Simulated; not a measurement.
# B3LiCa4N6, r2SCAN: a self-consistent calculation at fixed positions

Program: an electronic-structure code (development build), plane waves with its own PAW datasets. The cell is strained, with displaced atoms. It was generated, and needn't be a real material.

## Input

Lengths are in Å, energies in eV and positions fractional. Keys for the starting density, mixing and convergence are left out.

```yaml
crystal:
  lattice:
    - [-3.492916, 3.606908, 3.332666]
    - [3.583872, -3.681294, 3.498007]
    - [3.400946, 3.589324, -3.407051]
  atoms:
    - { symbol: B, position: [0.02123, 0.527304, 0.510873] }
    - { symbol: B, position: [0.519969, 0.008381, 0.528728] }
    - { symbol: B, position: [0.517218, 0.500126, 0.010312] }
    - { symbol: Li, position: [0.011276, 0.0116, 0.008143] }
    - { symbol: Ca, position: [0.498182, 0.505071, 0.494355] }
    - { symbol: Ca, position: [0.504545, 0.008853, 0.003298] }
    - { symbol: Ca, position: [0.015189, 0.024103, 0.508215] }
    - { symbol: Ca, position: [0.005672, 0.484749, 0.980539] }
    - { symbol: "N", position: [0.015967, 0.342916, 0.327947] }
    - { symbol: "N", position: [0.292357, 0.990556, 0.299398] }
    - { symbol: "N", position: [0.984262, 0.676162, 0.697657] }
    - { symbol: "N", position: [0.706473, 0.990925, 0.685315] }
    - { symbol: "N", position: [0.307104, 0.329787, 0.013448] }
    - { symbol: "N", position: [0.73366, 0.718837, 0.015012] }
kpoints:
  mp_grid: { grid: [4, 4, 4], shift: [0.5, 0.5, 0.5] }
magnetization:
  spin_polarized: false
scf:
  occupations: { method: methfessel_paxton, width: 0.0126 }
  lower_state_search: "off"
hamiltonian:
  pseudopotentials: { kind: paw }
  xc: r2scan
basis:
  ecutwfc: 500
```

## Result

- Free energy: -10286.5927 eV per cell, -734.7566 eV per atom (its zero depends on the PAW datasets)
- Energy extrapolated to zero smearing: -10286.5927 eV per cell
- Valence electrons: 82
- k-points at the start of the run: 32
- Spin: not polarised

Electrons near each atom are the smooth valence density's integral over a sphere (radii in Å: B 1.15, Li 1.40, Ca 1.40, N 1.02). The spheres may overlap, only waves up to 11 Å⁻¹ are summed, and the values aren't ionic charges.

| Atom | Electrons |
|---|---|
| B 1 | 4.84 |
| B 2 | 3.90 |
| B 3 | 4.14 |
| Li 4 | 3.54 |
| Ca 5 | 8.60 |
| Ca 6 | 8.50 |
| Ca 7 | 8.59 |
| Ca 8 | 8.62 |
| N 9 | 5.25 |
| N 10 | 4.88 |
| N 11 | 5.18 |
| N 12 | 5.20 |
| N 13 | 5.20 |
| N 14 | 4.97 |

Long-wave Fourier components of the smooth valence density, as the integral over the cell of the density times exp(-iG·r), in electrons:

| h k l | d, Å | Re | Im |
|---|---|---|---|
| 1 -1 0 | 5.075 | 3.25 | 1.53 |
| 0 1 -1 | 5.004 | 3.09 | -0.08 |
| 0 0 1 | 4.947 | 2.53 | 0.45 |
| 0 1 0 | 4.946 | 1.67 | -0.68 |
| 1 0 0 | 4.902 | 4.96 | -0.59 |
| 1 0 -1 | 4.819 | 4.42 | -1.24 |
| 1 -1 1 | 3.597 | -9.36 | -1.95 |
| 1 -1 -1 | 3.491 | -8.10 | 0.29 |
| 1 1 -1 | 3.414 | -9.30 | 3.19 |
| 1 -2 1 | 2.956 | -11.9 | -1.39 |
| 1 -2 0 | 2.914 | -8.57 | -1.19 |
| 2 -1 0 | 2.887 | -8.27 | 0.55 |
| 0 1 -2 | 2.878 | -8.97 | 1.22 |
| 0 2 -1 | 2.878 | -10.8 | 2.96 |

This state isn't known to be the ground state.
